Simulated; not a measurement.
# FeO, PBE +U: a self-consistent calculation at fixed positions

Program: an electronic-structure code (development build), plane waves with its own PAW datasets. The cell is a known structure type with other elements put in, at an estimated volume. It was generated, and needn't be a real material.

## Input

Lengths are in Å, energies in eV and positions fractional. Keys for the starting density, mixing and convergence are left out.

```yaml
crystal:
  lattice:
    - [0.0, 2.15440525, 2.15440525]
    - [2.15440525, 0.0, 2.15440525]
    - [2.15440525, 2.15440525, 0.0]
  atoms:
    - { symbol: Fe, position: [0.0, 0.0, 0.0], spin: 4.0 }
    - { symbol: O, position: [0.5, 0.5, 0.5] }
kpoints:
  mp_grid: { grid: [7, 7, 7], shift: [0.0, 0.0, 0.0] }
magnetization:
  spin_polarized: true
scf:
  occupations: { method: fermi_dirac }
hamiltonian:
  pseudopotentials: { kind: paw }
  xc: pbe
  hubbard:
    projectors: all-electron-ortho-atomic
    sites: [{ species: Fe, l: d, u_eff: 4.13 }]
basis:
  ecutwfc: 420
```

## Result

- Free energy: -5045.9332 eV per cell, -2522.9666 eV per atom (its zero depends on the PAW datasets)
- Energy extrapolated to zero smearing: -5045.9332 eV per cell
- Valence electrons: 22
- k-points at the start of the run: 172 (the crystal's symmetry wasn't imposed)
- Spin: collinear
- Total spin moment of the cell: about 4.0 μB

Electrons near each atom are the smooth valence density's integral over a sphere (radii in Å: Fe 1.40, O 0.95). The spheres may overlap, only waves up to 11 Å⁻¹ are summed, and the values aren't ionic charges. The spin moments are the program's own, from other spheres that don't overlap.

| Atom | Electrons | Spin moment, μB |
|---|---|---|
| Fe 1 | 15.45 | 3.48 |
| O 2 | 5.75 | 0.21 |

Eigenvalues of the Hubbard occupation matrices (spin up; spin down):

- Fe 1 3d: 1.00 1.00 1.00 1.00 1.00; 0.04 0.05 0.11 0.11 0.97

Long-wave Fourier components of the smooth valence density, as its integral over the cell times exp(-iG·r), in electrons:

| h k l | d, Å | Re | Im |
|---|---|---|---|
| 0 0 1 | 2.488 | 6.23 | 0.00 |
| 0 1 0 | 2.488 | 6.09 | 0.00 |
| 1 0 0 | 2.488 | 6.23 | 0.00 |
| 1 1 1 | 2.488 | 6.23 | 0.00 |
| 0 1 1 | 2.154 | 12.4 | 0.00 |
| 1 0 1 | 2.154 | 12.4 | 0.00 |
| 1 1 0 | 2.154 | 12.4 | 0.00 |
| 0 1 -1 | 1.523 | 7.87 | 0.00 |
| 1 0 -1 | 1.523 | 8.15 | 0.00 |
| 1 1 2 | 1.523 | 8.15 | 0.00 |
| 1 2 1 | 1.523 | 7.87 | 0.00 |
| 1 -1 0 | 1.523 | 7.87 | 0.00 |
| 2 1 1 | 1.523 | 8.15 | 0.00 |
| 0 1 2 | 1.299 | 3.65 | 0.00 |

This state isn't known to be the ground state.
